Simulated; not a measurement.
# Cu4Y2, PBE: a self-consistent calculation at fixed positions

Program: an electronic-structure code (development build), plane waves with its own PAW datasets. The cell is strained, with displaced atoms. It was generated, and needn't be a real material.

## Input

Lengths are in Å, energies in eV and positions fractional. Keys for the starting density, mixing and convergence are left out.

```yaml
crystal:
  lattice:
    - [-2.192784, 3.430265, 3.841158]
    - [4.363158, 0.013574, -0.026028]
    - [2.214496, 3.455432, -3.852097]
  atoms:
    - { symbol: Cu, position: [0.237869, 0.186075, 0.910473] }
    - { symbol: Cu, position: [0.619347, 0.181486, 0.267337] }
    - { symbol: Cu, position: [0.772428, 0.835642, 0.105897] }
    - { symbol: Cu, position: [0.37508, 0.781552, 0.735079] }
    - { symbol: "Y", position: [0.791875, 0.554793, 0.732324] }
    - { symbol: "Y", position: [0.215871, 0.449303, 0.292516] }
kpoints:
  mp_grid: { grid: [4, 5, 4], shift: [0.0, 0.0, 0.0] }
magnetization:
  spin_polarized: false
scf:
  occupations: { method: fermi_dirac, width: 0.0167 }
  lower_state_search: "off"
hamiltonian:
  pseudopotentials: { kind: paw }
  xc: pbe
basis:
  ecutwfc: 420
```

## Result

- Free energy: -34199.2217 eV per cell, -5699.8703 eV per atom (its zero depends on the PAW datasets)
- Energy extrapolated to zero smearing: -34199.2196 eV per cell
- Valence electrons: 98
- k-points at the start of the run: 42
- Spin: not polarised

Electrons near each atom are the smooth valence density's integral over a sphere (radii in Å: Cu 1.40, Y 1.40). The spheres may overlap, only waves up to 11 Å⁻¹ are summed, and the values aren't ionic charges.

| Atom | Electrons |
|---|---|
| Cu 1 | 18.60 |
| Cu 2 | 18.54 |
| Cu 3 | 18.55 |
| Cu 4 | 18.56 |
| Y 5 | 8.83 |
| Y 6 | 8.83 |

Long-wave Fourier components of the smooth valence density, as its integral over the cell times exp(-iG·r), in electrons:

| h k l | d, Å | Re | Im |
|---|---|---|---|
| 0 0 1 | 5.131 | 21.6 | -1.19 |
| 1 0 0 | 5.115 | -17.2 | -0.65 |
| 1 0 -1 | 3.833 | -23.2 | -0.13 |
| 1 -1 -1 | 3.811 | 22.5 | -0.94 |
| 0 1 0 | 3.773 | 11.7 | 0.32 |
| 0 1 1 | 3.696 | -4.81 | -6.56 |
| 1 -1 0 | 3.675 | 2.94 | 3.81 |
| 1 0 1 | 3.443 | 32.0 | -0.24 |
| 1 -1 -2 | 2.676 | 23.1 | -1.48 |
| 2 -1 -1 | 2.664 | -18.9 | -1.63 |
| 1 1 0 | 2.645 | -15.7 | 4.08 |
| 0 1 -1 | 2.642 | 25.2 | 3.44 |
| 0 0 2 | 2.565 | -25.2 | 0.71 |
| 0 1 2 | 2.564 | 31.7 | -6.26 |

This state isn't known to be the ground state.
